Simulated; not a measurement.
# O2S2La2Ag2, a composed functional: a self-consistent calculation at fixed positions

Program: an electronic-structure code (development build), plane waves with its own PAW datasets. The cell is a known structure type with other elements put in, at an estimated volume, with no exact symmetry. It was generated, and needn't be a real material.

## Input

Lengths are in Å, energies in eV and positions fractional. Keys for the starting density, mixing and convergence are left out.

```yaml
crystal:
  lattice:
    - [4.08192013, -0.04320557, 0.03198355]
    - [-0.04320557, 4.29557517, -0.01656737]
    - [0.06816832, -0.03531232, 8.86562084]
  atoms:
    - { symbol: O, position: [0.258942, 0.760331, 0.999205] }
    - { symbol: O, position: [0.748216, 0.234276, 0.001069] }
    - { symbol: S, position: [0.280633, 0.240647, 0.665388] }
    - { symbol: S, position: [0.71851, 0.7744, 0.336177] }
    - { symbol: La, position: [0.252637, 0.241641, 0.138973] }
    - { symbol: La, position: [0.763595, 0.739595, 0.835637] }
    - { symbol: Ag, position: [0.255672, 0.76554, 0.512535] }
    - { symbol: Ag, position: [0.73226, 0.247215, 0.506455] }
kpoints:
  mp_grid: { grid: [5, 4, 2], shift: [0.0, 0.0, 0.0] }
magnetization:
  spin_polarized: false
scf:
  occupations: { method: fermi_dirac }
  lower_state_search: "off"
hamiltonian:
  pseudopotentials: { kind: paw }
  xc:
    exchange: { pbe: { weight: 1.0, kappa: 0.486, mu: 0.2732 } }
    correlation: lyp
basis:
  ecutwfc: 420
```

## Result

- Free energy: -30754.7507 eV per cell, -3844.3438 eV per atom (its zero depends on the PAW datasets)
- Energy extrapolated to zero smearing: -30754.7506 eV per cell
- Valence electrons: 84
- k-points at the start of the run: 22
- Spin: not polarised

Electrons near each atom are the smooth valence density's integral over a sphere (radii in Å: O 0.95, S 1.32, La 1.40, Ag 1.40). The spheres may overlap, only waves up to 11 Å⁻¹ are summed, and the values aren't ionic charges.

| Atom | Electrons |
|---|---|
| O 1 | 5.64 |
| O 2 | 5.65 |
| S 3 | 5.51 |
| S 4 | 5.39 |
| La 5 | 8.17 |
| La 6 | 8.10 |
| Ag 7 | 18.23 |
| Ag 8 | 18.26 |

Long-wave Fourier components of the smooth valence density, as its integral over the cell times exp(-iG·r), in electrons:

| h k l | d, Å | Re | Im |
|---|---|---|---|
| 0 0 1 | 8.865 | -18.7 | 3.01 |
| 0 0 2 | 4.432 | 33.5 | -4.38 |
| 0 1 0 | 4.295 | 3.44 | -0.08 |
| 1 0 0 | 4.081 | -3.68 | -0.09 |
| 0 1 -1 | 3.877 | 2.16 | 0.07 |
| 0 1 1 | 3.854 | -4.59 | -1.41 |
| 1 0 1 | 3.729 | 0.56 | -0.34 |
| 1 0 -1 | 3.686 | 4.69 | -1.08 |
| 0 1 -2 | 3.096 | 14.0 | -0.92 |
| 0 1 2 | 3.073 | -9.74 | -1.78 |
| 1 0 2 | 3.026 | -14.9 | -0.57 |
| 1 -1 0 | 2.989 | -21.3 | -2.24 |
| 1 0 -2 | 2.979 | 11.0 | -1.59 |
| 0 0 3 | 2.955 | -17.7 | 2.57 |

This state isn't known to be the ground state.
